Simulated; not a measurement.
# Pb2Hf6Rb4, a composed functional: a self-consistent calculation at fixed positions

Program: an electronic-structure code (development build), plane waves with its own PAW datasets. The cell is disordered. It was generated, and needn't be a real material.

## Input

Lengths are in Å, energies in eV and positions fractional. Keys for the starting density, mixing and convergence are left out.

```yaml
crystal:
  lattice:
    - [7.484662, -0.898213, 0.864149]
    - [-0.794126, 6.929303, 0.474832]
    - [0.947572, 2.525886, 6.984592]
  atoms:
    - { symbol: Pb, position: [0.265426, 0.345709, 0.523273] }
    - { symbol: Pb, position: [0.796762, 0.73468, 0.178708] }
    - { symbol: Hf, position: [0.628277, 0.73557, 0.534494] }
    - { symbol: Hf, position: [0.23627, 0.662631, 0.739364] }
    - { symbol: Hf, position: [0.028751, 0.480607, 0.217599] }
    - { symbol: Hf, position: [0.68299, 0.105688, 0.138993] }
    - { symbol: Hf, position: [0.018689, 0.044337, 0.25848] }
    - { symbol: Hf, position: [0.611579, 0.159006, 0.510322] }
    - { symbol: Rb, position: [0.466511, 0.757843, 0.017024] }
    - { symbol: Rb, position: [0.878433, 0.425823, 0.667785] }
    - { symbol: Rb, position: [0.398312, 0.260238, 0.895325] }
    - { symbol: Rb, position: [0.93079, 0.91154, 0.726381] }
kpoints:
  mp_grid: { grid: [3, 3, 3], shift: [0.0, 0.5, 0.0] }
magnetization:
  spin_polarized: false
scf:
  occupations: { method: gaussian, width: 0.068 }
  lower_state_search: "off"
hamiltonian:
  pseudopotentials: { kind: paw }
  xc:
    exchange: { pbe: { weight: 1.0, kappa: 1.059, mu: 0.1224 } }
    correlation: pbe
basis:
  ecutwfc: 420
```

## Result

- Free energy: -129809.0467 eV per cell, -10817.4206 eV per atom (its zero depends on the PAW datasets)
- Energy extrapolated to zero smearing: -129809.0288 eV per cell
- Valence electrons: 220
- k-points at the start of the run: 14
- Spin: not polarised

Electrons near each atom are the smooth valence density's integral over a sphere (radii in Å: Pb 1.40, Hf 1.40, Rb 1.40). The spheres may overlap, only waves up to 11 Å⁻¹ are summed, and the values aren't ionic charges.

| Atom | Electrons |
|---|---|
| Pb 1 | 12.14 |
| Pb 2 | 12.44 |
| Hf 3 | 24.17 |
| Hf 4 | 23.85 |
| Hf 5 | 23.94 |
| Hf 6 | 24.03 |
| Hf 7 | 23.98 |
| Hf 8 | 23.90 |
| Rb 9 | 7.63 |
| Rb 10 | 7.64 |
| Rb 11 | 7.62 |
| Rb 12 | 7.63 |

Long-wave Fourier components of the smooth valence density, as its integral over the cell times exp(-iG·r), in electrons:

| h k l | d, Å | Re | Im |
|---|---|---|---|
| 1 0 0 | 7.043 | 5.95 | 25.4 |
| 0 0 1 | 6.582 | -27.8 | -26.4 |
| 0 1 0 | 6.106 | 7.74 | 2.53 |
| 0 1 1 | 6.001 | -22.9 | -21.8 |
| 1 0 1 | 5.772 | 52.9 | -43.5 |
| 1 -1 0 | 5.603 | -20.1 | 38.8 |
| 1 -1 -1 | 4.661 | -20.3 | 3.76 |
| 1 1 1 | 4.479 | 5.55 | 21.0 |
| 1 0 -1 | 4.208 | -13.7 | 25.1 |
| 1 1 0 | 4.012 | -8.92 | 36.6 |
| 1 -1 1 | 3.958 | -6.24 | -9.90 |
| 0 1 -1 | 3.726 | 27.4 | 22.8 |
| 0 1 2 | 3.655 | 14.9 | -15.7 |
| 2 -1 0 | 3.599 | 15.3 | -4.12 |

This state isn't known to be the ground state.
